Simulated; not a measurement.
# O4CaGeLi2, r2SCAN: a self-consistent calculation at fixed positions

Program: an electronic-structure code (development build), plane waves with its own PAW datasets. The cell matches entry 1529969 of the Crystallography Open Database, at 0.992 times its volume per atom.

## Input

Lengths are in Å, energies in eV and positions fractional. Keys for the starting density, mixing and convergence are left out.

```yaml
crystal:
  lattice:
    - [-2.563698, 2.563698, 3.288774]
    - [2.563698, -2.563698, 3.288774]
    - [2.563698, 2.563698, -3.288774]
  atoms:
    - { symbol: O, position: [0.348, 0.348, 0.398] }
    - { symbol: O, position: [0.652, 0.05, 0.0] }
    - { symbol: O, position: [0.95, 0.95, 0.602] }
    - { symbol: O, position: [0.05, 0.652, 0.0] }
    - { symbol: Ca, position: [0.5, 0.5, 0.0] }
    - { symbol: Ge, position: [0.0, 0.0, 0.0] }
    - { symbol: Li, position: [0.75, 0.25, 0.5] }
    - { symbol: Li, position: [0.25, 0.75, 0.5] }
kpoints:
  mp_grid: { grid: [5, 5, 5], shift: [0.5, 0.5, 0.5] }
magnetization:
  spin_polarized: false
scf:
  occupations: { method: fermi_dirac }
  lower_state_search: "off"
hamiltonian:
  pseudopotentials: { kind: paw }
  xc: r2scan
basis:
  ecutwfc: 500
```

## Result

- Free energy: -8818.3573 eV per cell, -1102.2947 eV per atom (its zero depends on the PAW datasets)
- Energy extrapolated to zero smearing: -8818.3573 eV per cell
- Valence electrons: 54
- k-points at the start of the run: 18
- Spin: not polarised

Electrons near each atom are the smooth valence density's integral over a sphere (radii in Å: O 0.95, Ca 1.40, Ge 1.40, Li 1.40). The spheres may overlap, only waves up to 11 Å⁻¹ are summed, and the values aren't ionic charges.

| Atom | Electrons |
|---|---|
| O 1 | 5.81 |
| O 2 | 5.81 |
| O 3 | 5.81 |
| O 4 | 5.81 |
| Ca 5 | 8.48 |
| Ge 6 | 15.26 |
| Li 7 | 3.77 |
| Li 8 | 3.77 |

Long-wave Fourier components of the smooth valence density, as its integral over the cell times exp(-iG·r), in electrons:

| h k l | d, Å | Re | Im |
|---|---|---|---|
| 0 1 0 | 4.044 | 7.90 | 0.00 |
| 0 1 -1 | 4.044 | 7.90 | 0.00 |
| 1 0 0 | 4.044 | 7.90 | 0.00 |
| 1 0 -1 | 4.044 | 7.90 | 0.00 |
| 0 0 1 | 3.626 | 14.7 | 0.00 |
| 1 -1 0 | 3.626 | 14.7 | 0.00 |
| 1 1 -1 | 3.289 | 6.23 | 0.00 |
| 1 -1 1 | 2.564 | 3.97 | 0.00 |
| 1 -1 -1 | 2.564 | 3.97 | 0.00 |
| 0 2 -1 | 2.436 | 16.0 | -13.4 |
| 1 1 0 | 2.436 | 16.0 | 13.4 |
| 1 1 -2 | 2.436 | 16.0 | 13.4 |
| 2 0 -1 | 2.436 | 16.0 | -13.4 |
| 0 1 1 | 2.165 | 1.72 | 6.25 |

This state isn't known to be the ground state.
